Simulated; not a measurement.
# Fe2Rb2S4, r2SCAN: a self-consistent calculation at fixed positions

Program: an electronic-structure code (development build), plane waves with its own PAW datasets. The cell is strained, with displaced atoms. It was generated, and needn't be a real material.

## Input

Lengths are in Å, energies in eV and positions fractional. Keys for the starting density, mixing and convergence are left out.

```yaml
crystal:
  lattice:
    - [3.441664, 5.737519, -0.074926]
    - [3.706218, -5.901206, -0.029856]
    - [2.115159, -0.027238, -5.078081]
  atoms:
    - { symbol: Fe, position: [0.027769, 0.015639, 0.754117] }
    - { symbol: Fe, position: [0.960835, 0.962437, 0.288418] }
    - { symbol: Rb, position: [0.36191, 0.631969, 0.730592] }
    - { symbol: Rb, position: [0.660152, 0.342312, 0.226333] }
    - { symbol: S, position: [0.29023, 0.074869, 0.908961] }
    - { symbol: S, position: [0.883637, 0.678786, 0.584355] }
    - { symbol: S, position: [0.685901, 0.885186, 0.064395] }
    - { symbol: S, position: [0.09326, 0.306447, 0.471233] }
kpoints:
  mp_grid: { grid: [3, 3, 4], shift: [0.0, 0.0, 0.0] }
magnetization:
  spin_polarized: true
scf:
  occupations: { method: tetrahedron }
hamiltonian:
  pseudopotentials: { kind: paw }
  xc: r2scan
basis:
  ecutwfc: 500
```

## Result

- Free energy: -19157.8695 eV per cell, -2394.7337 eV per atom (its zero depends on the PAW datasets)
- Valence electrons: 74
- k-points at the start of the run: 19
- Spin: collinear
- Total spin moment of the cell: about 0.0 μB

Electrons near each atom are the smooth valence density's integral over a sphere (radii in Å: Fe 1.40, Rb 1.40, S 1.32). The spheres may overlap, only waves up to 11 Å⁻¹ are summed, and the values aren't ionic charges. The spin moments are the program's own, from other spheres that don't overlap.

| Atom | Electrons | Spin moment, μB |
|---|---|---|
| Fe 1 | 16.16 | -3.01 |
| Fe 2 | 15.62 | 3.20 |
| Rb 3 | 7.48 | 0.00 |
| Rb 4 | 7.46 | 0.00 |
| S 5 | 5.52 | -0.05 |
| S 6 | 5.47 | 0.09 |
| S 7 | 5.39 | -0.01 |
| S 8 | 5.43 | -0.08 |

Long-wave Fourier components of the smooth valence density, as its integral over the cell times exp(-iG·r), in electrons:

| h k l | d, Å | Re | Im |
|---|---|---|---|
| 0 1 0 | 5.823 | 23.8 | 2.11 |
| 1 -1 0 | 5.815 | 30.0 | -0.42 |
| 1 0 0 | 5.602 | 24.1 | 1.88 |
| 0 0 1 | 5.046 | -3.20 | 2.61 |
| 0 1 1 | 4.715 | 0.94 | -0.44 |
| 1 0 1 | 4.624 | 5.64 | 1.49 |
| 1 -1 1 | 3.828 | -6.28 | 0.50 |
| 1 -1 -1 | 3.795 | 0.34 | -3.92 |
| 1 1 1 | 3.445 | 7.99 | -1.16 |
| 1 -2 0 | 3.405 | 30.8 | -5.23 |
| 0 1 -1 | 3.287 | 7.88 | -0.70 |
| 1 1 0 | 3.276 | 21.2 | 0.83 |
| 2 -1 0 | 3.272 | 30.0 | -1.54 |
| 1 0 -1 | 3.236 | -22.0 | -0.49 |

This state isn't known to be the ground state.
